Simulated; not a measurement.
# Cu2Bi4S8K2, PBE: a self-consistent calculation at fixed positions

Program: an electronic-structure code (development build), plane waves with its own PAW datasets. The cell is strained, with displaced atoms. It was generated, and needn't be a real material.

## Input

Lengths are in Å, energies in eV and positions fractional. Keys for the starting density, mixing and convergence are left out.

```yaml
crystal:
  lattice:
    - [4.096643, 0.027626, 0.042119]
    - [2.001093, -7.058237, 0.005315]
    - [-0.149126, -0.032608, -14.386487]
  atoms:
    - { symbol: Cu, position: [0.121511, 0.714618, 0.528227] }
    - { symbol: Cu, position: [0.813577, 0.310479, 0.034111] }
    - { symbol: Bi, position: [0.377118, 0.185679, 0.818024] }
    - { symbol: Bi, position: [0.540765, 0.75388, 0.327672] }
    - { symbol: S, position: [0.268641, 0.45966, 0.367715] }
    - { symbol: S, position: [0.786464, 0.512468, 0.844669] }
    - { symbol: S, position: [0.282154, 0.424219, 0.640789] }
    - { symbol: S, position: [0.77681, 0.543293, 0.137599] }
    - { symbol: Bi, position: [0.690182, 0.7201, 0.686212] }
    - { symbol: Bi, position: [0.305268, 0.355553, 0.21292] }
    - { symbol: S, position: [0.03929, 0.985814, 0.784132] }
    - { symbol: S, position: [0.071063, 0.015557, 0.273105] }
    - { symbol: K, position: [0.089321, 0.769139, 0.992383] }
    - { symbol: K, position: [0.882421, 0.214218, 0.502977] }
    - { symbol: S, position: [0.464056, 0.123062, 0.005506] }
    - { symbol: S, position: [0.613742, 0.844826, 0.497673] }
kpoints:
  mp_grid: { grid: [5, 3, 2], shift: [0.5, 0.5, 0.0] }
magnetization:
  spin_polarized: false
scf:
  occupations: { method: fermi_dirac }
  lower_state_search: "off"
hamiltonian:
  pseudopotentials: { kind: paw }
  xc: pbe
basis:
  ecutwfc: 420
```

## Result

- Free energy: -73134.1292 eV per cell, -4570.8831 eV per atom (its zero depends on the PAW datasets)
- Energy extrapolated to zero smearing: -73134.1203 eV per cell
- Valence electrons: 164
- k-points at the start of the run: 16
- Spin: not polarised

Electrons near each atom are the smooth valence density's integral over a sphere (radii in Å: Cu 1.40, Bi 1.40, S 1.32, K 1.40). The spheres may overlap, only waves up to 11 Å⁻¹ are summed, and the values aren't ionic charges.

| Atom | Electrons |
|---|---|
| Cu 1 | 18.62 |
| Cu 2 | 18.48 |
| Bi 3 | 12.77 |
| Bi 4 | 12.76 |
| S 5 | 5.41 |
| S 6 | 5.18 |
| S 7 | 5.17 |
| S 8 | 5.41 |
| Bi 9 | 12.59 |
| Bi 10 | 12.84 |
| S 11 | 5.43 |
| S 12 | 5.26 |
| K 13 | 7.82 |
| K 14 | 7.83 |
| S 15 | 5.28 |
| S 16 | 5.54 |

Long-wave Fourier components of the smooth valence density, as its integral over the cell times exp(-iG·r), in electrons:

| h k l | d, Å | Re | Im |
|---|---|---|---|
| 0 0 1 | 14.384 | -3.34 | -0.20 |
| 0 0 2 | 7.192 | 8.71 | -4.51 |
| 0 1 0 | 7.072 | -15.8 | 3.16 |
| 0 1 1 | 6.357 | -6.57 | -30.5 |
| 0 1 -1 | 6.335 | 4.59 | -49.6 |
| 0 1 2 | 5.053 | -0.96 | 17.8 |
| 0 1 -2 | 5.032 | -1.55 | -12.1 |
| 0 0 3 | 4.795 | 1.05 | 0.24 |
| 0 1 3 | 3.976 | -13.4 | 8.35 |
| 0 1 -3 | 3.961 | 7.80 | 11.2 |
| 1 0 0 | 3.948 | 4.81 | -0.87 |
| 1 1 0 | 3.920 | -1.01 | 0.02 |
| 1 0 -1 | 3.828 | 3.02 | 10.9 |
| 1 1 -1 | 3.800 | 6.20 | -3.71 |

This state isn't known to be the ground state.
